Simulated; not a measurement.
# RbBrF4Cl4Sn4, PBE: a self-consistent calculation at fixed positions

Program: an electronic-structure code (development build), plane waves with its own PAW datasets. The cell is a stack of two films. It was generated, and needn't be a real material.

## Input

Lengths are in Å, energies in eV and positions fractional. Keys for the starting density, mixing and convergence are left out.

```yaml
crystal:
  lattice:
    - [4.748722, 0.15772, 0.052417]
    - [0.222244, 6.455452, 0.011938]
    - [0.141236, 0.022829, 12.439069]
  atoms:
    - { symbol: Rb, position: [0.546656, 0.999728, 0.120222] }
    - { symbol: Br, position: [0.524011, 0.463589, 0.092206] }
    - { symbol: F, position: [0.376198, 0.971487, 0.815804] }
    - { symbol: F, position: [0.920183, 0.661835, 0.433877] }
    - { symbol: F, position: [0.448045, 0.447678, 0.396771] }
    - { symbol: F, position: [0.968677, 0.138492, 0.763701] }
    - { symbol: Cl, position: [0.425042, 0.961196, 0.315915] }
    - { symbol: Cl, position: [0.927578, 0.65131, 0.681608] }
    - { symbol: Cl, position: [0.400184, 0.457418, 0.884567] }
    - { symbol: Cl, position: [0.894827, 0.131638, 0.523506] }
    - { symbol: Sn, position: [0.395012, 0.754847, 0.495889] }
    - { symbol: Sn, position: [0.897045, 0.810076, 0.846847] }
    - { symbol: Sn, position: [0.382361, 0.27699, 0.726286] }
    - { symbol: Sn, position: [0.922822, 0.346819, 0.346638] }
kpoints:
  mp_grid: { grid: [4, 3, 2], shift: [0.0, 0.5, 0.0] }
magnetization:
  spin_polarized: false
scf:
  occupations: { method: fermi_dirac }
  lower_state_search: "off"
hamiltonian:
  pseudopotentials: { kind: paw }
  xc: pbe
basis:
  ecutwfc: 420
```

## Result

- Free energy: -37707.2451 eV per cell, -2693.3747 eV per atom (its zero depends on the PAW datasets)
- Energy extrapolated to zero smearing: -37707.2450 eV per cell
- Valence electrons: 128
- k-points at the start of the run: 14
- Spin: not polarised

Electrons near each atom are the smooth valence density's integral over a sphere (radii in Å: Rb 1.40, Br 1.40, F 0.96, Cl 1.28, Sn 1.40). The spheres may overlap, only waves up to 11 Å⁻¹ are summed, and the values aren't ionic charges.

| Atom | Electrons |
|---|---|
| Rb 1 | 7.56 |
| Br 2 | 6.11 |
| F 3 | 6.66 |
| F 4 | 6.65 |
| F 5 | 6.65 |
| F 6 | 6.67 |
| Cl 7 | 6.28 |
| Cl 8 | 6.28 |
| Cl 9 | 6.31 |
| Cl 10 | 6.18 |
| Sn 11 | 11.87 |
| Sn 12 | 12.02 |
| Sn 13 | 12.13 |
| Sn 14 | 11.89 |

Long-wave Fourier components of the smooth valence density, as its integral over the cell times exp(-iG·r), in electrons:

| h k l | d, Å | Re | Im |
|---|---|---|---|
| 0 0 1 | 12.437 | -19.2 | 15.1 |
| 0 1 0 | 6.444 | -0.97 | -0.11 |
| 0 0 2 | 6.218 | -11.3 | 28.2 |
| 0 1 1 | 5.728 | 6.47 | 7.14 |
| 0 1 -1 | 5.716 | 10.6 | -11.4 |
| 1 0 0 | 4.740 | -8.32 | -1.89 |
| 0 1 2 | 4.481 | -14.7 | 13.2 |
| 0 1 -2 | 4.469 | -4.24 | 24.9 |
| 1 0 1 | 4.462 | -0.76 | 10.1 |
| 1 0 -1 | 4.396 | -15.4 | -6.17 |
| 0 0 3 | 4.146 | -15.0 | -31.7 |
| 1 1 0 | 3.947 | -3.69 | 1.98 |
| 1 0 2 | 3.811 | -5.82 | 14.1 |
| 1 1 1 | 3.784 | -22.8 | 12.0 |

This state isn't known to be the ground state.
